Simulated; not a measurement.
# B4Lu2, r2SCAN0: a self-consistent calculation at fixed positions

Program: an electronic-structure code (development build), plane waves with its own PAW datasets. The cell is strained, with displaced atoms. It was generated, and needn't be a real material.

## Input

Lengths are in Å, energies in eV and positions fractional. Keys for the starting density, mixing and convergence are left out.

```yaml
crystal:
  lattice:
    - [3.118961, 0.131432, -3.504766]
    - [-1.584734, 2.923184, -0.121744]
    - [3.227592, -0.127035, 3.599859]
  atoms:
    - { symbol: B, position: [0.385556, 0.69996, 0.914814] }
    - { symbol: B, position: [0.921148, 0.702125, 0.434704] }
    - { symbol: B, position: [0.082889, 0.36123, 0.614307] }
    - { symbol: B, position: [0.594699, 0.298267, 0.089434] }
    - { symbol: Lu, position: [0.93481, 0.972481, 0.96061] }
    - { symbol: Lu, position: [0.491694, 0.02434, 0.489011] }
kpoints:
  mp_grid: { grid: [3, 4, 3], shift: [0, 0, 0] }
magnetization:
  spin_polarized: false
scf:
  occupations: { method: gaussian, width: 0.065 }
hamiltonian:
  pseudopotentials: { kind: paw }
  xc: r2scan0
basis:
  ecutwfc: 500
```

## Result

The hybrid ran on the mesh above. Its free energy and density were then corrected to a 4×6×4 mesh, by adding the change that an r2SCAN run showed between the two meshes.

- Free energy: -30106.5175 eV per cell, -5017.7529 eV per atom (its zero depends on the PAW datasets)
- Valence electrons: 62
- k-points at the start of the run: 19
- Spin: not polarised

Electrons near each atom are the smooth valence density's integral over a sphere (radii in Å: B 1.15, Lu 1.40). The spheres may overlap, only waves up to 11 Å⁻¹ are summed, and the values aren't ionic charges.

| Atom | Electrons |
|---|---|
| B 1 | 3.16 |
| B 2 | 3.06 |
| B 3 | 3.18 |
| B 4 | 3.11 |
| Lu 5 | 23.42 |
| Lu 6 | 23.26 |

Long-wave Fourier components of the smooth valence density, as the integral over the cell of the density times exp(-iG·r), in electrons:

| h k l | d, Å | Re | Im |
|---|---|---|---|
| 1 0 0 | 4.400 | -1.30 | 6.91 |
| 0 0 1 | 4.371 | -0.47 | 4.16 |
| 1 0 -1 | 3.545 | 30.6 | 1.96 |
| 0 1 -1 | 3.092 | 0.95 | 2.56 |
| 0 1 0 | 2.919 | 31.3 | 0.60 |
| 1 -1 0 | 2.918 | -1.11 | 0.46 |
| 1 0 1 | 2.791 | 27.3 | 12.3 |
| 1 -1 1 | 2.784 | 27.0 | 12.0 |
| 1 1 -1 | 2.335 | 29.4 | 2.34 |
| 0 1 -2 | 2.256 | 28.9 | -8.31 |
| 2 0 0 | 2.200 | 24.2 | 11.5 |
| 0 0 2 | 2.186 | 26.8 | 8.13 |
| 2 0 -1 | 2.181 | -2.41 | 6.84 |
| 1 -1 -1 | 2.180 | 28.0 | 1.99 |

This state isn't known to be the ground state.
